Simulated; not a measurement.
# Nd2Pd2P2, PBE: a self-consistent calculation at fixed positions

Program: an electronic-structure code (development build), plane waves with its own PAW datasets. The cell is strained, with displaced atoms. It was generated, and needn't be a real material.

## Input

Lengths are in Å, energies in eV and positions fractional. Keys for the starting density, mixing and convergence are left out.

```yaml
crystal:
  lattice:
    - [2.132235, 3.689558, 0.010104]
    - [-2.125199, 3.685496, 0.006167]
    - [0.007164, 0.017093, 7.75166]
  atoms:
    - { symbol: Nd, position: [0.059615, 0.980532, 0.502463] }
    - { symbol: Nd, position: [0.006845, 0.97657, 0.003844] }
    - { symbol: Pd, position: [0.663034, 0.638604, 0.752723] }
    - { symbol: Pd, position: [0.403863, 0.306938, 0.235201] }
    - { symbol: P, position: [0.330525, 0.350583, 0.754641] }
    - { symbol: P, position: [0.587712, 0.722044, 0.270257] }
kpoints:
  mp_grid: { grid: [5, 5, 3], shift: [0.0, 0.0, 0.5] }
magnetization:
  spin_polarized: false
scf:
  occupations: { method: fermi_dirac }
  lower_state_search: "off"
hamiltonian:
  pseudopotentials: { kind: paw }
  xc: pbe
basis:
  ecutwfc: 420
```

## Result

- Free energy: -30122.3939 eV per cell, -5020.3990 eV per atom (its zero depends on the PAW datasets)
- Energy extrapolated to zero smearing: -30121.7797 eV per cell
- Valence electrons: 74
- k-points at the start of the run: 38
- Spin: not polarised

Electrons near each atom are the smooth valence density's integral over a sphere (radii in Å: Nd 1.40, Pd 1.40, P 1.39). The spheres may overlap, only waves up to 11 Å⁻¹ are summed, and the values aren't ionic charges.

| Atom | Electrons |
|---|---|
| Nd 1 | 11.57 |
| Nd 2 | 11.54 |
| Pd 3 | 17.51 |
| Pd 4 | 17.63 |
| P 5 | 4.74 |
| P 6 | 4.98 |

Long-wave Fourier components of the smooth valence density, as its integral over the cell times exp(-iG·r), in electrons:

| h k l | d, Å | Re | Im |
|---|---|---|---|
| 0 0 1 | 7.752 | 1.41 | -0.01 |
| 0 0 2 | 3.876 | -15.5 | -1.87 |
| 1 0 0 | 3.690 | -5.72 | -0.48 |
| 1 1 0 | 3.688 | 6.52 | -1.00 |
| 0 1 0 | 3.684 | 0.92 | 0.40 |
| 1 0 1 | 3.337 | -15.1 | 6.24 |
| 1 1 1 | 3.336 | 20.0 | 2.76 |
| 0 1 1 | 3.328 | -17.9 | -5.85 |
| 1 0 -1 | 3.327 | 14.4 | -2.79 |
| 0 1 -1 | 3.327 | 16.8 | 3.63 |
| 1 1 -1 | 3.324 | -20.1 | 5.05 |
| 1 0 2 | 2.678 | 24.9 | -4.29 |
| 1 1 2 | 2.677 | 20.3 | -1.08 |
| 0 1 2 | 2.671 | 20.0 | 2.85 |

This state isn't known to be the ground state.
